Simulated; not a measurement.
# Er2Ni2Sb2, revPBE: a self-consistent calculation at fixed positions

Program: an electronic-structure code (development build), plane waves with its own PAW datasets. The cell is a slab in vacuum. It was generated, and needn't be a real material.

## Input

Lengths are in Å, energies in eV and positions fractional. Keys for the starting density, mixing and convergence are left out.

```yaml
crystal:
  lattice:
    - [4.497897, 0.0, 0.0]
    - [-2.307689, -3.912151, 0.0]
    - [0.0, 0.0, 22.47541559]
  atoms:
    - { symbol: Er, position: [0.767436, 0.24579, 0.45596638], spin: 3.0 }
    - { symbol: Er, position: [0.114058, 0.933115, 0.621809], spin: -3.0 }
    - { symbol: Ni, position: [0.415372, 0.594776, 0.4181085], spin: 2.0 }
    - { symbol: Ni, position: [0.747484, 0.263156, 0.57753097], spin: -2.0 }
    - { symbol: Sb, position: [0.070092, 0.900782, 0.37819101], spin: 0.0 }
    - { symbol: Sb, position: [0.43758, 0.5817, 0.5364084], spin: 0.0 }
kpoints:
  mp_grid: { grid: [5, 5, 1], shift: [0.5, 0.0, 0.0] }
magnetization:
  spin_polarized: true
scf:
  occupations: { method: gaussian, width: 0.2357 }
hamiltonian:
  pseudopotentials: { kind: paw }
  xc: revpbe
efield:
  axis: 3
  dipole_correction: true
basis:
  ecutwfc: 420
```

## Result

- Free energy: -48861.1376 eV per cell, -8143.5229 eV per atom (its zero depends on the PAW datasets)
- Energy extrapolated to zero smearing: -48860.9823 eV per cell
- Valence electrons: 110
- k-points at the start of the run: 13
- Spin: collinear
- Total spin moment of the cell: about 0.4 μB

Electrons near each atom are the smooth valence density's integral over a sphere (radii in Å: Er 1.40, Ni 1.38, Sb 1.40). The spheres may overlap, only waves up to 11 Å⁻¹ are summed, and the values aren't ionic charges. The spin moments are the program's own, from other spheres that don't overlap.

| Atom | Electrons | Spin moment, μB |
|---|---|---|
| Er 1 | 20.05 | 2.67 |
| Er 2 | 19.92 | -2.49 |
| Ni 3 | 17.63 | 0.16 |
| Ni 4 | 17.65 | -0.02 |
| Sb 5 | 13.09 | 0.05 |
| Sb 6 | 13.22 | 0.00 |

Long-wave Fourier components of the smooth valence density, as its integral over the cell times exp(-iG·r), in electrons:

| h k l | d, Å | Re | Im |
|---|---|---|---|
| 0 0 1 | 22.475 | -93.2 | 1.76 |
| 0 0 2 | 11.238 | 51.3 | -1.52 |
| 0 0 3 | 7.492 | -4.13 | -1.32 |
| 0 0 4 | 5.619 | -29.2 | 5.62 |
| 0 0 5 | 4.495 | 40.1 | -9.15 |
| 1 -1 0 | 3.925 | -6.42 | -1.54 |
| 0 1 0 | 3.912 | 1.16 | -5.09 |
| 1 0 0 | 3.874 | 0.80 | 4.58 |
| 1 -1 1 | 3.866 | 18.5 | -6.35 |
| 1 -1 -1 | 3.866 | -1.69 | -0.29 |
| 0 1 1 | 3.854 | 8.60 | 15.3 |
| 0 1 -1 | 3.854 | -1.71 | -0.29 |
| 1 0 1 | 3.818 | 2.33 | -1.99 |
| 1 0 -1 | 3.818 | 4.50 | -13.0 |

This state isn't known to be the ground state. An open f shell has many self-consistent states, and a run often ends in a higher one.
